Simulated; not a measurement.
# Ge2Pr2, r2SCAN: a self-consistent calculation at fixed positions

Program: an electronic-structure code (development build), plane waves with its own PAW datasets. The cell matches entry 1538162 of the Crystallography Open Database, at 0.969 times its volume per atom.

## Input

Lengths are in Å, energies in eV and positions fractional. Keys for the starting density, mixing and convergence are left out.

```yaml
crystal:
  lattice:
    - [2.21344492, 5.49057034, 0.0]
    - [2.21344492, -5.49057034, 0.0]
    - [0.0, 0.0, -4.02120704]
  atoms:
    - { symbol: Ge, position: [0.0745, 0.9255, 0.75] }
    - { symbol: Ge, position: [0.9255, 0.0745, 0.25] }
    - { symbol: Pr, position: [0.359, 0.641, 0.75], spin: 2.0 }
    - { symbol: Pr, position: [0.641, 0.359, 0.25], spin: 2.0 }
kpoints:
  mp_grid: { grid: [5, 5, 5], shift: [0.0, 0.0, 0.0] }
magnetization:
  spin_polarized: true
scf:
  occupations: { method: tetrahedron }
hamiltonian:
  pseudopotentials: { kind: paw }
  xc: r2scan
basis:
  ecutwfc: 500
```

## Result

- Free energy: -22506.8032 eV per cell, -5626.7008 eV per atom (its zero depends on the PAW datasets)
- Valence electrons: 54
- k-points at the start of the run: 27
- Spin: collinear
- Total spin moment of the cell: about 5.8 μB

Electrons near each atom are the smooth valence density's integral over a sphere (radii in Å: Ge 1.40, Pr 1.40). The spheres may overlap, only waves up to 11 Å⁻¹ are summed, and the values aren't ionic charges. The spin moments are the program's own, from other spheres that don't overlap.

| Atom | Electrons | Spin moment, μB |
|---|---|---|
| Ge 1 | 13.15 | -0.01 |
| Ge 2 | 13.15 | -0.01 |
| Pr 3 | 10.49 | 2.40 |
| Pr 4 | 10.49 | 2.40 |

Long-wave Fourier components of the smooth valence density, as the integral over the cell of the density times exp(-iG·r), in electrons:

| h k l | d, Å | Re | Im |
|---|---|---|---|
| 1 -1 0 | 5.491 | 10.8 | 0.00 |
| 0 1 0 | 4.106 | 9.98 | 0.00 |
| 1 0 0 | 4.106 | 9.98 | 0.00 |
| 1 -1 1 | 3.244 | 4.26 | 0.00 |
| 1 -1 -1 | 3.244 | -4.26 | 0.00 |
| 0 1 1 | 2.873 | -16.7 | 0.00 |
| 0 1 -1 | 2.873 | 16.7 | 0.00 |
| 1 0 1 | 2.873 | 16.7 | 0.00 |
| 1 0 -1 | 2.873 | -16.7 | 0.00 |
| 1 -2 0 | 2.821 | 12.1 | 0.00 |
| 2 -1 0 | 2.821 | 12.1 | 0.00 |
| 2 -2 0 | 2.745 | -14.7 | 0.00 |
| 1 -2 1 | 2.309 | 19.3 | 0.00 |
| 1 -2 -1 | 2.309 | -19.3 | 0.00 |

This state isn't known to be the ground state. An open f shell has many self-consistent states, and a run often ends in a higher one.
